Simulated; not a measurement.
# Ca8, a composed functional: a self-consistent calculation at fixed positions

Program: an electronic-structure code (development build), plane waves with its own PAW datasets. The cell is strained, with displaced atoms. It was generated, and needn't be a real material.

## Input

Lengths are in Å, energies in eV and positions fractional. Keys for the starting density, mixing and convergence are left out.

```yaml
crystal:
  lattice:
    - [-0.168982, 5.72564, 5.664529]
    - [5.497751, 0.085683, 5.409863]
    - [5.819994, -0.101405, -5.732106]
  atoms:
    - { symbol: Ca, position: [0.937579, 0.041331, 0.960131] }
    - { symbol: Ca, position: [0.908534, 0.576618, 0.011337] }
    - { symbol: Ca, position: [0.493446, 0.926921, 0.996239] }
    - { symbol: Ca, position: [0.018705, 0.974475, 0.451706] }
    - { symbol: Ca, position: [0.443675, 0.523014, 0.961992] }
    - { symbol: Ca, position: [0.063605, 0.475245, 0.583512] }
    - { symbol: Ca, position: [0.578045, 0.971029, 0.577414] }
    - { symbol: Ca, position: [0.477757, 0.517176, 0.48302] }
kpoints:
  mp_grid: { grid: [3, 3, 3], shift: [0.5, 0.0, 0.5] }
magnetization:
  spin_polarized: false
scf:
  occupations: { method: methfessel_paxton, width: 0.1395 }
  lower_state_search: "off"
hamiltonian:
  pseudopotentials: { kind: paw }
  xc:
    exchange: { pbe: { weight: 1.0, kappa: 1.238, mu: 0.2395 } }
    correlation: pbesol
basis:
  ecutwfc: 420
```

## Result

- Free energy: -14629.6250 eV per cell, -1828.7031 eV per atom (its zero depends on the PAW datasets)
- Energy extrapolated to zero smearing: -14629.6225 eV per cell
- Valence electrons: 80
- k-points at the start of the run: 14
- Spin: not polarised

Electrons near each atom are the smooth valence density's integral over a sphere (radii in Å: Ca 1.40). The spheres may overlap, only waves up to 11 Å⁻¹ are summed, and the values aren't ionic charges.

| Atom | Electrons |
|---|---|
| Ca 1 | 8.35 |
| Ca 2 | 8.38 |
| Ca 3 | 8.38 |
| Ca 4 | 8.32 |
| Ca 5 | 8.37 |
| Ca 6 | 8.33 |
| Ca 7 | 8.36 |
| Ca 8 | 8.32 |

Long-wave Fourier components of the smooth valence density, as its integral over the cell times exp(-iG·r), in electrons:

| h k l | d, Å | Re | Im |
|---|---|---|---|
| 1 0 -1 | 6.692 | -0.95 | 7.99 |
| 0 0 1 | 6.532 | 2.07 | 8.59 |
| 1 1 0 | 6.429 | 1.44 | 3.29 |
| 0 1 0 | 6.297 | -0.20 | 9.27 |
| 0 1 1 | 5.652 | 0.99 | 3.09 |
| 1 0 0 | 5.630 | -1.06 | 2.98 |
| 1 1 -1 | 5.562 | 0.80 | 0.12 |
| 1 0 -2 | 4.083 | -3.97 | 1.58 |
| 2 1 -1 | 4.024 | 1.70 | 2.70 |
| 1 -1 -1 | 3.991 | 4.94 | 2.48 |
| 1 1 1 | 3.986 | -3.87 | -10.7 |
| 0 1 -1 | 3.892 | -0.53 | 4.29 |
| 1 2 0 | 3.855 | 2.20 | -7.03 |
| 1 -1 -2 | 3.469 | 3.28 | -11.1 |

This state isn't known to be the ground state.
